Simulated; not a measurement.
# Br8AuHg2Rb2, PBE: a self-consistent calculation at fixed positions

Program: an electronic-structure code (development build), plane waves with its own PAW datasets. The cell is a known structure type with other elements put in, at an estimated volume. It was generated, and needn't be a real material.

## Input

Lengths are in Å, energies in eV and positions fractional. Keys for the starting density, mixing and convergence are left out.

```yaml
crystal:
  lattice:
    - [5.981218, 3.581565, 0.0]
    - [5.981218, -3.581565, 0.0]
    - [3.451383, 0.0, -9.746397]
  atoms:
    - { symbol: Br, position: [0.9144, 0.9144, 0.695] }
    - { symbol: Br, position: [0.0856, 0.0856, 0.305] }
    - { symbol: Au, position: [0.0, 0.0, 0.0] }
    - { symbol: Br, position: [0.3484, 0.3484, 0.4979] }
    - { symbol: Br, position: [0.6516, 0.6516, 0.5021] }
    - { symbol: Br, position: [0.8968, 0.373, 0.8663] }
    - { symbol: Br, position: [0.627, 0.1032, 0.1337] }
    - { symbol: Br, position: [0.1032, 0.627, 0.1337] }
    - { symbol: Br, position: [0.373, 0.8968, 0.8663] }
    - { symbol: Hg, position: [0.1321, 0.1321, 0.6074] }
    - { symbol: Hg, position: [0.8679, 0.8679, 0.3926] }
    - { symbol: Rb, position: [0.3973, 0.3973, 0.8335] }
    - { symbol: Rb, position: [0.6027, 0.6027, 0.1665] }
kpoints:
  mp_grid: { grid: [3, 3, 2], shift: [0.0, 0.0, 0.0] }
magnetization:
  spin_polarized: false
scf:
  occupations: { method: methfessel_paxton, width: 0.1174 }
  lower_state_search: "off"
hamiltonian:
  pseudopotentials: { kind: paw }
  xc: pbe
basis:
  ecutwfc: 420
```

## Result

- Free energy: -69586.3095 eV per cell, -5352.7930 eV per atom (its zero depends on the PAW datasets)
- Energy extrapolated to zero smearing: -69586.3056 eV per cell
- Valence electrons: 133
- k-points at the start of the run: 8
- Spin: not polarised

Electrons near each atom are the smooth valence density's integral over a sphere (radii in Å: Br 1.40, Au 1.40, Hg 1.40, Rb 1.40). The spheres may overlap, only waves up to 11 Å⁻¹ are summed, and the values aren't ionic charges.

| Atom | Electrons |
|---|---|
| Br 1 | 6.08 |
| Br 2 | 6.08 |
| Au 3 | 18.02 |
| Br 4 | 6.09 |
| Br 5 | 6.09 |
| Br 6 | 6.16 |
| Br 7 | 6.16 |
| Br 8 | 6.16 |
| Br 9 | 6.16 |
| Hg 10 | 18.54 |
| Hg 11 | 18.54 |
| Rb 12 | 7.45 |
| Rb 13 | 7.45 |

Long-wave Fourier components of the smooth valence density, as its integral over the cell times exp(-iG·r), in electrons:

| h k l | d, Å | Re | Im |
|---|---|---|---|
| 0 0 1 | 9.746 | -3.41 | 0.00 |
| 1 0 0 | 6.046 | 33.1 | 0.00 |
| 0 1 0 | 6.046 | 33.1 | 0.00 |
| 1 1 1 | 5.789 | 38.1 | 0.00 |
| 1 1 0 | 5.638 | 15.9 | 0.00 |
| 1 0 1 | 5.607 | 15.1 | 0.00 |
| 0 1 1 | 5.607 | 15.1 | 0.00 |
| 0 0 2 | 4.873 | 16.5 | 0.00 |
| 1 0 -1 | 4.770 | -20.8 | 0.00 |
| 0 1 -1 | 4.770 | -20.8 | 0.00 |
| 1 1 2 | 4.505 | -10.6 | 0.00 |
| 1 1 -1 | 4.298 | 2.93 | 0.00 |
| 1 0 2 | 4.177 | 0.54 | 0.00 |
| 0 1 2 | 4.177 | 0.54 | 0.00 |

This state isn't known to be the ground state.
